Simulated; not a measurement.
# Fe4Ce6, PBE: a self-consistent calculation at fixed positions

Program: an electronic-structure code (development build), plane waves with its own PAW datasets. The cell is a known structure type with other elements put in, at an estimated volume. It was generated, and needn't be a real material.

## Input

Lengths are in Å, energies in eV and positions fractional. Keys for the starting density, mixing and convergence are left out.

```yaml
crystal:
  lattice:
    - [3.38095192, 5.85597963, 0.0]
    - [-3.38095192, 5.85597963, 0.0]
    - [-3.38095192, 1.95198826, 6.14626268]
  atoms:
    - { symbol: Fe, position: [0.35517, 0.28966, 0.06551], spin: 4.0 }
    - { symbol: Fe, position: [0.14483, 0.71034, 0.43449], spin: 4.0 }
    - { symbol: Fe, position: [0.64483, 0.71034, 0.93449], spin: 4.0 }
    - { symbol: Fe, position: [0.85517, 0.28966, 0.56551], spin: 4.0 }
    - { symbol: Ce, position: [0.5551, 0.1949, 0.75], spin: 1.0 }
    - { symbol: Ce, position: [0.25, 0.8051, 0.75], spin: 1.0 }
    - { symbol: Ce, position: [0.9449, 0.5, 0.75], spin: 1.0 }
    - { symbol: Ce, position: [0.4449, 0.8051, 0.25], spin: 1.0 }
    - { symbol: Ce, position: [0.75, 0.1949, 0.25], spin: 1.0 }
    - { symbol: Ce, position: [0.0551, 0.5, 0.25], spin: 1.0 }
kpoints:
  mp_grid: { grid: [3, 4, 3], shift: [0.5, 0.5, 0.5] }
magnetization:
  spin_polarized: true
scf:
  occupations: { method: fermi_dirac }
hamiltonian:
  pseudopotentials: { kind: paw }
  xc: pbe
basis:
  ecutwfc: 420
```

## Result

- Free energy: -57374.5184 eV per cell, -5737.4518 eV per atom (its zero depends on the PAW datasets)
- Energy extrapolated to zero smearing: -57374.1877 eV per cell
- Valence electrons: 136
- k-points at the start of the run: 18
- Spin: collinear, with every site's spin moment under 0.01 μB

Electrons near each atom are the smooth valence density's integral over a sphere (radii in Å: Fe 1.40, Ce 1.40). The spheres may overlap, only waves up to 11 Å⁻¹ are summed, and the values aren't ionic charges.

| Atom | Electrons |
|---|---|
| Fe 1 | 15.96 |
| Fe 2 | 15.96 |
| Fe 3 | 15.96 |
| Fe 4 | 15.96 |
| Ce 5 | 9.52 |
| Ce 6 | 9.52 |
| Ce 7 | 9.52 |
| Ce 8 | 9.52 |
| Ce 9 | 9.52 |
| Ce 10 | 9.52 |

Long-wave Fourier components of the smooth valence density, as its integral over the cell times exp(-iG·r), in electrons:

| h k l | d, Å | Re | Im |
|---|---|---|---|
| 0 1 0 | 4.943 | -19.2 | 0.00 |
| 1 0 -1 | 4.943 | -19.2 | 0.00 |
| 1 1 1 | 4.943 | -19.2 | 0.00 |
| 1 0 1 | 3.622 | -40.8 | 0.00 |
| 0 1 2 | 3.622 | -40.8 | 0.00 |
| 1 1 -1 | 3.622 | -40.8 | 0.00 |
| 1 -1 -1 | 3.381 | 33.4 | 0.00 |
| 2 1 0 | 3.381 | 33.4 | 0.00 |
| 1 2 1 | 3.381 | 33.4 | 0.00 |
| 0 0 2 | 3.073 | 3.12 | 0.00 |
| 1 -1 0 | 2.962 | -22.5 | 0.00 |
| 1 -1 -2 | 2.962 | 22.5 | 0.00 |
| 2 1 1 | 2.962 | 22.5 | 0.00 |
| 2 1 -1 | 2.962 | -22.5 | 0.00 |

This state isn't known to be the ground state. An open f shell has many self-consistent states, and a run often ends in a higher one.
